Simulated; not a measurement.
# Sn4Cu2Pr2, PBE: a self-consistent calculation at fixed positions

Program: an electronic-structure code (development build), plane waves with its own PAW datasets. The cell is a known structure type with other elements put in, at an estimated volume. It was generated, and needn't be a real material.

## Input

Lengths are in Å, energies in eV and positions fractional. Keys for the starting density, mixing and convergence are left out.

```yaml
crystal:
  lattice:
    - [4.28977758, 0.0, 0.0]
    - [0.0, 4.28977758, 0.0]
    - [0.0, 0.0, 10.12664836]
  atoms:
    - { symbol: Sn, position: [0.25, 0.25, 0.6565], spin: 0.0 }
    - { symbol: Sn, position: [0.75, 0.75, 0.3435], spin: 0.0 }
    - { symbol: Cu, position: [0.75, 0.25, 0.0], spin: 1.0 }
    - { symbol: Cu, position: [0.25, 0.75, 0.0], spin: 1.0 }
    - { symbol: Pr, position: [0.25, 0.25, 0.2503], spin: 2.0 }
    - { symbol: Pr, position: [0.75, 0.75, 0.7497], spin: 2.0 }
    - { symbol: Sn, position: [0.75, 0.25, 0.5], spin: 0.0 }
    - { symbol: Sn, position: [0.25, 0.75, 0.5], spin: 0.0 }
kpoints:
  mp_grid: { grid: [4, 4, 2], shift: [0.0, 0.0, 0.0] }
magnetization:
  spin_polarized: true
scf:
  occupations: { method: fermi_dirac }
hamiltonian:
  pseudopotentials: { kind: paw }
  xc: pbe
basis:
  ecutwfc: 420
```

## Result

- Free energy: -51211.7510 eV per cell, -6401.4689 eV per atom (its zero depends on the PAW datasets)
- Energy extrapolated to zero smearing: -51211.5416 eV per cell
- Valence electrons: 120
- k-points at the start of the run: 20 (the crystal's symmetry wasn't imposed)
- Spin: collinear
- Total spin moment of the cell: about 5.4 μB

Electrons near each atom are the smooth valence density's integral over a sphere (radii in Å: Sn 1.40, Cu 1.40, Pr 1.40). The spheres may overlap, only waves up to 11 Å⁻¹ are summed, and the values aren't ionic charges. The spin moments are the program's own, from other spheres that don't overlap.

| Atom | Electrons | Spin moment, μB |
|---|---|---|
| Sn 1 | 12.70 | 0.01 |
| Sn 2 | 12.70 | 0.01 |
| Cu 3 | 18.13 | 0.01 |
| Cu 4 | 18.13 | 0.01 |
| Pr 5 | 10.52 | 2.32 |
| Pr 6 | 10.52 | 2.32 |
| Sn 7 | 12.74 | 0.00 |
| Sn 8 | 12.74 | 0.00 |

Long-wave Fourier components of the smooth valence density, as its integral over the cell times exp(-iG·r), in electrons:

| h k l | d, Å | Re | Im |
|---|---|---|---|
| 0 0 1 | 10.127 | -4.02 | 0.00 |
| 0 0 2 | 5.063 | 29.5 | 0.00 |
| 0 1 1 | 3.950 | 1.19 | 0.00 |
| 0 1 -1 | 3.950 | -1.19 | 0.00 |
| 1 0 1 | 3.950 | 1.19 | 0.00 |
| 1 0 -1 | 3.950 | -1.19 | 0.00 |
| 0 0 3 | 3.376 | 30.7 | 0.00 |
| 0 1 2 | 3.273 | -15.9 | 0.00 |
| 0 1 -2 | 3.273 | 15.9 | 0.00 |
| 1 0 2 | 3.273 | -15.9 | 0.00 |
| 1 0 -2 | 3.273 | 15.9 | 0.00 |
| 1 1 0 | 3.033 | 17.8 | 0.00 |
| 1 -1 0 | 3.033 | -17.8 | 0.00 |
| 1 1 1 | 2.906 | 21.6 | 0.00 |

This state isn't known to be the ground state. An open f shell has many self-consistent states, and a run often ends in a higher one.
